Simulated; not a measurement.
# K4Ge2As4, ωPBEh: a self-consistent calculation at fixed positions

Program: an electronic-structure code (development build), plane waves with its own PAW datasets. The cell matches entry 1008520 of the Crystallography Open Database, at 1.004 times its volume per atom.

## Input

Lengths are in Å, energies in eV and positions fractional. Keys for the starting density, mixing and convergence are left out.

```yaml
crystal:
  lattice:
    - [0.0, 0.0, 6.55769]
    - [6.655835, -3.5192, 3.278845]
    - [6.655835, 3.5192, -3.278845]
  atoms:
    - { symbol: K, position: [0.337, 0.0186, 0.6926] }
    - { symbol: K, position: [0.663, 0.9814, 0.3074] }
    - { symbol: K, position: [0.163, 0.6926, 0.0186] }
    - { symbol: K, position: [0.837, 0.3074, 0.9814] }
    - { symbol: Ge, position: [0.25, 0.5, 0.5] }
    - { symbol: Ge, position: [0.75, 0.5, 0.5] }
    - { symbol: As, position: [0.3269, 0.7761, 0.4299] }
    - { symbol: As, position: [0.6731, 0.2239, 0.5701] }
    - { symbol: As, position: [0.1731, 0.4299, 0.7761] }
    - { symbol: As, position: [0.8269, 0.5701, 0.2239] }
kpoints:
  mp_grid: { grid: [2, 2, 2], shift: [0, 0, 0] }
magnetization:
  spin_polarized: false
scf:
  occupations: { method: fermi_dirac }
hamiltonian:
  pseudopotentials: { kind: paw }
  xc: wpbeh
basis:
  ecutwfc: 420
```

## Result

The hybrid ran on the mesh above. Its free energy and density were then corrected to a 4×3×3 mesh, by adding the change that a PBE run showed between the two meshes.

- Free energy: -34182.2268 eV per cell, -3418.2227 eV per atom (its zero depends on the PAW datasets)
- Valence electrons: 124
- k-points at the start of the run: 5
- Spin: not polarised

Electrons near each atom are the smooth valence density's integral over a sphere (radii in Å: K 1.40, Ge 1.40, As 1.40). The spheres may overlap, only waves up to 11 Å⁻¹ are summed, and the values aren't ionic charges.

| Atom | Electrons |
|---|---|
| K 1 | 7.81 |
| K 2 | 7.81 |
| K 3 | 7.81 |
| K 4 | 7.81 |
| Ge 5 | 13.07 |
| Ge 6 | 13.07 |
| As 7 | 14.12 |
| As 8 | 14.12 |
| As 9 | 14.12 |
| As 10 | 14.12 |

Long-wave Fourier components of the smooth valence density, as its integral over the cell times exp(-iG·r), in electrons:

| h k l | d, Å | Re | Im |
|---|---|---|---|
| 0 1 1 | 6.656 | 33.1 | 0.00 |
| 0 0 1 | 6.222 | -35.6 | 0.00 |
| 0 1 0 | 6.222 | -35.6 | 0.00 |
| 1 0 -2 | 3.892 | -19.7 | 0.00 |
| 1 1 1 | 3.892 | -19.7 | 0.00 |
| 1 2 0 | 3.892 | 19.7 | 0.00 |
| 1 -1 -1 | 3.892 | 19.7 | 0.00 |
| 0 1 2 | 3.754 | -24.7 | 0.00 |
| 0 2 1 | 3.754 | -24.7 | 0.00 |
| 0 1 -1 | 3.519 | -14.8 | 0.00 |
| 0 2 2 | 3.328 | -35.5 | 0.00 |
| 2 1 -1 | 3.279 | 45.0 | 0.00 |
| 0 0 2 | 3.111 | 15.3 | 0.00 |
| 0 2 0 | 3.111 | 15.3 | 0.00 |

This state isn't known to be the ground state.
